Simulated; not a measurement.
# K4P4Na2In, PBEsol: a self-consistent calculation at fixed positions

Program: an electronic-structure code (development build), plane waves with its own PAW datasets. The cell is a crystal's, with a point defect. It was generated, and needn't be a real material.

## Input

Lengths are in Å, energies in eV and positions fractional. Keys for the starting density, mixing and convergence are left out.

```yaml
crystal:
  lattice:
    - [-0.045009, 0.090178, 6.667486]
    - [6.850825, 0.009568, -0.045155]
    - [3.458635, 7.651537, -3.254975]
  atoms:
    - { symbol: K, position: [0.841118, 0.38508, 0.675162] }
    - { symbol: K, position: [0.156116, 0.618435, 0.3633] }
    - { symbol: K, position: [0.686483, 0.020354, 0.377416] }
    - { symbol: K, position: [0.31368, 0.013369, 0.645052] }
    - { symbol: P, position: [0.540267, 0.667141, 0.183546] }
    - { symbol: P, position: [0.375586, 0.4257, 0.743538] }
    - { symbol: P, position: [0.9229, 0.827223, 0.778141] }
    - { symbol: P, position: [0.07848, 0.142724, 0.163833] }
    - { symbol: Na, position: [0.254175, 0.006634, 0.961913] }
    - { symbol: Na, position: [0.761635, 0.021298, 0.992083] }
    - { symbol: In, position: [0.727422, 0.468973, 0.992676] }
kpoints:
  mp_grid: { grid: [3, 3, 3], shift: [0.0, 0.5, 0.5] }
magnetization:
  spin_polarized: false
scf:
  occupations: { method: methfessel_paxton, width: 0.0156 }
  lower_state_search: "off"
hamiltonian:
  pseudopotentials: { kind: paw }
  xc: pbesol
basis:
  ecutwfc: 420
```

## Result

- Free energy: -17500.4123 eV per cell, -1590.9466 eV per atom (its zero depends on the PAW datasets)
- Energy extrapolated to zero smearing: -17500.4122 eV per cell
- Valence electrons: 87
- k-points at the start of the run: 14
- Spin: not polarised

Electrons near each atom are the smooth valence density's integral over a sphere (radii in Å: K 1.40, P 1.39, Na 1.40, In 1.40). The spheres may overlap, only waves up to 11 Å⁻¹ are summed, and the values aren't ionic charges.

| Atom | Electrons |
|---|---|
| K 1 | 7.84 |
| K 2 | 7.85 |
| K 3 | 7.83 |
| K 4 | 7.83 |
| P 5 | 4.04 |
| P 6 | 4.18 |
| P 7 | 4.08 |
| P 8 | 4.16 |
| Na 9 | 8.40 |
| Na 10 | 8.42 |
| In 11 | 11.29 |

Long-wave Fourier components of the smooth valence density, as its integral over the cell times exp(-iG·r), in electrons:

| h k l | d, Å | Re | Im |
|---|---|---|---|
| 0 0 1 | 7.690 | 13.7 | 5.74 |
| 0 1 1 | 6.265 | 9.37 | -3.56 |
| 0 1 0 | 6.250 | 7.75 | -2.89 |
| 1 0 0 | 6.176 | 1.58 | 9.11 |
| 1 0 -1 | 6.057 | -2.06 | 10.2 |
| 1 -1 -1 | 4.809 | -5.19 | -10.0 |
| 1 1 0 | 4.745 | 4.22 | -9.03 |
| 1 0 1 | 4.117 | 0.40 | 10.6 |
| 0 1 2 | 4.111 | 0.33 | 0.02 |
| 1 -1 0 | 4.109 | -7.81 | -7.56 |
| 0 1 -1 | 4.098 | -3.12 | -2.82 |
| 1 1 1 | 4.077 | 16.3 | -14.4 |
| 1 -1 -2 | 4.047 | 3.45 | -1.57 |
| 1 0 -2 | 4.012 | -1.21 | 8.70 |

This state isn't known to be the ground state.
